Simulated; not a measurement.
# Cs4Si2Sn4, PBE with spin-orbit coupling: a self-consistent calculation at fixed positions

Program: an electronic-structure code (development build), plane waves with its own PAW datasets. The cell is a known structure type with other elements put in, at an estimated volume. It was generated, and needn't be a real material.

## Input

Lengths are in Å, energies in eV and positions fractional. Keys for the starting density, mixing and convergence are left out.

```yaml
crystal:
  lattice:
    - [0.0, 0.0, 6.55222]
    - [7.361042, -3.863463, 3.27611]
    - [7.361042, 3.863463, -3.27611]
  atoms:
    - { symbol: Cs, position: [0.3356, 0.0173, 0.6885] }
    - { symbol: Cs, position: [0.6644, 0.9827, 0.3115] }
    - { symbol: Cs, position: [0.1644, 0.6885, 0.0173] }
    - { symbol: Cs, position: [0.8356, 0.3115, 0.9827] }
    - { symbol: Si, position: [0.25, 0.5, 0.5] }
    - { symbol: Si, position: [0.75, 0.5, 0.5] }
    - { symbol: Sn, position: [0.3458, 0.7452, 0.4368] }
    - { symbol: Sn, position: [0.6542, 0.2548, 0.5632] }
    - { symbol: Sn, position: [0.1542, 0.4368, 0.7452] }
    - { symbol: Sn, position: [0.8458, 0.5632, 0.2548] }
kpoints:
  mp_grid: { grid: [4, 3, 3], shift: [0.5, 0.5, 0.5] }
magnetization:
  noncollinear: true
  spin_orbit: true
scf:
  occupations: { method: fermi_dirac }
hamiltonian:
  pseudopotentials: { kind: paw_fr }
  xc: pbe
basis:
  ecutwfc: 420
```

## Result

- Free energy: -48075.7012 eV per cell, -4807.5701 eV per atom (its zero depends on the PAW datasets)
- Energy extrapolated to zero smearing: -48075.6170 eV per cell
- Valence electrons: 100
- k-points at the start of the run: 12
- Spin: spinor wavefunctions, with every site's spin moment under 0.01 μB

Electrons near each atom are the smooth valence density's integral over a sphere (radii in Å: Cs 1.40, Si 1.40, Sn 1.40). The spheres may overlap, only waves up to 11 Å⁻¹ are summed, and the values aren't ionic charges.

| Atom | Electrons |
|---|---|
| Cs 1 | 6.70 |
| Cs 2 | 6.70 |
| Cs 3 | 6.70 |
| Cs 4 | 6.70 |
| Si 5 | 3.77 |
| Si 6 | 3.77 |
| Sn 7 | 12.48 |
| Sn 8 | 12.48 |
| Sn 9 | 12.48 |
| Sn 10 | 12.48 |

Long-wave Fourier components of the smooth valence density, as its integral over the cell times exp(-iG·r), in electrons:

| h k l | d, Å | Re | Im |
|---|---|---|---|
| 0 1 1 | 7.361 | 19.6 | 0.00 |
| 0 0 1 | 6.842 | -21.4 | 0.00 |
| 0 1 0 | 6.842 | -21.4 | 0.00 |
| 0 1 2 | 4.143 | -10.0 | 0.00 |
| 0 2 1 | 4.143 | -10.0 | 0.00 |
| 1 0 -2 | 4.135 | -15.0 | 0.00 |
| 1 1 1 | 4.135 | -15.0 | 0.00 |
| 1 2 0 | 4.135 | 15.0 | 0.00 |
| 1 -1 -1 | 4.135 | 15.0 | 0.00 |
| 0 1 -1 | 3.864 | -19.2 | 0.00 |
| 0 2 2 | 3.680 | -36.0 | 0.00 |
| 0 0 2 | 3.421 | -0.49 | 0.00 |
| 0 2 0 | 3.421 | -0.49 | 0.00 |
| 2 1 -1 | 3.276 | 46.6 | 0.00 |

This state isn't known to be the ground state.
